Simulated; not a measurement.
# ScRu, a composed functional: a self-consistent calculation at fixed positions

Program: an electronic-structure code (development build), plane waves with its own PAW datasets. The cell matches entry 1523180 of the Crystallography Open Database, at 1.009 times its volume per atom.

## Input

Lengths are in Å, energies in eV and positions fractional. Keys for the starting density, mixing and convergence are left out.

```yaml
crystal:
  lattice:
    - [3.212874, 0.0, 0.0]
    - [0.0, 3.212874, 0.0]
    - [0.0, 0.0, 3.212874]
  atoms:
    - { symbol: Sc, position: [0.5, 0.5, 0.5], spin: 0.0 }
    - { symbol: Ru, position: [0.0, 0.0, 0.0], spin: 2.0 }
kpoints:
  mp_grid: { grid: [6, 6, 6], shift: [0, 0, 0] }
magnetization:
  spin_polarized: true
scf:
  occupations: { method: fermi_dirac, width: 0.0139 }
hamiltonian:
  pseudopotentials: { kind: paw }
  xc:
    exchange: pbe
    correlation: pbe
    exx: { coeff: 0.128, omega: 0.232 }
basis:
  ecutwfc: 420
```

## Result

- Free energy: -8016.6256 eV per cell, -4008.3128 eV per atom (its zero depends on the PAW datasets)
- Energy extrapolated to zero smearing: -8016.6254 eV per cell
- Valence electrons: 27
- k-points at the start of the run: 20
- Spin: collinear
- Total spin moment of the cell: about 0.1 μB

Electrons near each atom are the smooth valence density's integral over a sphere (radii in Å: Sc 1.40, Ru 1.40). The spheres may overlap, only waves up to 11 Å⁻¹ are summed, and the values aren't ionic charges. The spin moments are the program's own, from other spheres that don't overlap.

| Atom | Electrons | Spin moment, μB |
|---|---|---|
| Sc 1 | 9.79 | -0.01 |
| Ru 2 | 15.20 | 0.07 |

Long-wave Fourier components of the smooth valence density, as its integral over the cell times exp(-iG·r), in electrons:

| h k l | d, Å | Re | Im |
|---|---|---|---|
| 0 0 1 | 3.213 | 3.61 | 0.00 |
| 0 1 0 | 3.213 | 3.61 | 0.00 |
| 1 0 0 | 3.213 | 3.61 | 0.00 |
| 0 1 1 | 2.272 | 11.8 | 0.00 |
| 0 1 -1 | 2.272 | 11.8 | 0.00 |
| 1 0 1 | 2.272 | 11.8 | 0.00 |
| 1 0 -1 | 2.272 | 11.8 | 0.00 |
| 1 1 0 | 2.272 | 11.8 | 0.00 |
| 1 -1 0 | 2.272 | 11.8 | 0.00 |
| 1 1 1 | 1.855 | 1.38 | 0.00 |
| 1 1 -1 | 1.855 | 1.38 | 0.00 |
| 1 -1 1 | 1.855 | 1.38 | 0.00 |
| 1 -1 -1 | 1.855 | 1.38 | 0.00 |
| 0 0 2 | 1.606 | 6.42 | 0.00 |

This state isn't known to be the ground state.
